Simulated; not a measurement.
# Hg2Si2Sr, a composed functional: a self-consistent calculation at fixed positions

Program: an electronic-structure code (development build), plane waves with its own PAW datasets. The cell is a known structure type with other elements put in, at an estimated volume. It was generated, and needn't be a real material.

## Input

Lengths are in Å, energies in eV and positions fractional. Keys for the starting density, mixing and convergence are left out.

```yaml
crystal:
  lattice:
    - [0.0, 4.566185, 0.0]
    - [4.566185, 0.0, 0.0]
    - [2.283093, 2.283093, -5.435935]
  atoms:
    - { symbol: Hg, position: [0.75, 0.25, 0.5] }
    - { symbol: Hg, position: [0.25, 0.75, 0.5] }
    - { symbol: Si, position: [0.379, 0.379, 0.242] }
    - { symbol: Si, position: [0.621, 0.621, 0.758] }
    - { symbol: Sr, position: [0.0, 0.0, 0.0] }
kpoints:
  mp_grid: { grid: [3, 3, 2], shift: [0, 0, 0] }
magnetization:
  spin_polarized: false
scf:
  occupations: { method: fermi_dirac }
hamiltonian:
  pseudopotentials: { kind: paw }
  xc:
    exchange: pbe
    correlation: pbe
    exx: { coeff: 0.433, omega: 0.326 }
basis:
  ecutwfc: 420
```

## Result

The hybrid ran on the mesh above. Its free energy and density were then corrected to a 4×4×4 mesh, by adding the change that a PBE run showed between the two meshes.

- Free energy: -32460.6214 eV per cell, -6492.1243 eV per atom (its zero depends on the PAW datasets)
- Valence electrons: 58
- k-points at the start of the run: 8
- Spin: not polarised

Electrons near each atom are the smooth valence density's integral over a sphere (radii in Å: Hg 1.40, Si 1.40, Sr 1.40). The spheres may overlap, only waves up to 11 Å⁻¹ are summed, and the values aren't ionic charges.

| Atom | Electrons |
|---|---|
| Hg 1 | 18.76 |
| Hg 2 | 18.76 |
| Si 3 | 3.22 |
| Si 4 | 3.22 |
| Sr 5 | 7.98 |

Long-wave Fourier components of the smooth valence density, as its integral over the cell times exp(-iG·r), in electrons:

| h k l | d, Å | Re | Im |
|---|---|---|---|
| 0 0 1 | 5.436 | -26.4 | 0.00 |
| 0 1 0 | 4.210 | 3.26 | 0.00 |
| 0 1 1 | 4.210 | 3.26 | 0.00 |
| 1 0 0 | 4.210 | 3.26 | 0.00 |
| 1 0 1 | 4.210 | 3.26 | 0.00 |
| 1 1 1 | 3.229 | -19.1 | 0.00 |
| 1 -1 0 | 3.229 | -19.1 | 0.00 |
| 0 1 2 | 2.839 | 5.42 | 0.00 |
| 0 1 -1 | 2.839 | 5.43 | 0.00 |
| 1 0 2 | 2.839 | 5.42 | 0.00 |
| 1 0 -1 | 2.839 | 5.43 | 0.00 |
| 1 1 0 | 2.776 | 27.6 | 0.00 |
| 1 1 2 | 2.776 | 27.6 | 0.00 |
| 1 -1 1 | 2.776 | 27.6 | 0.00 |

This state isn't known to be the ground state.
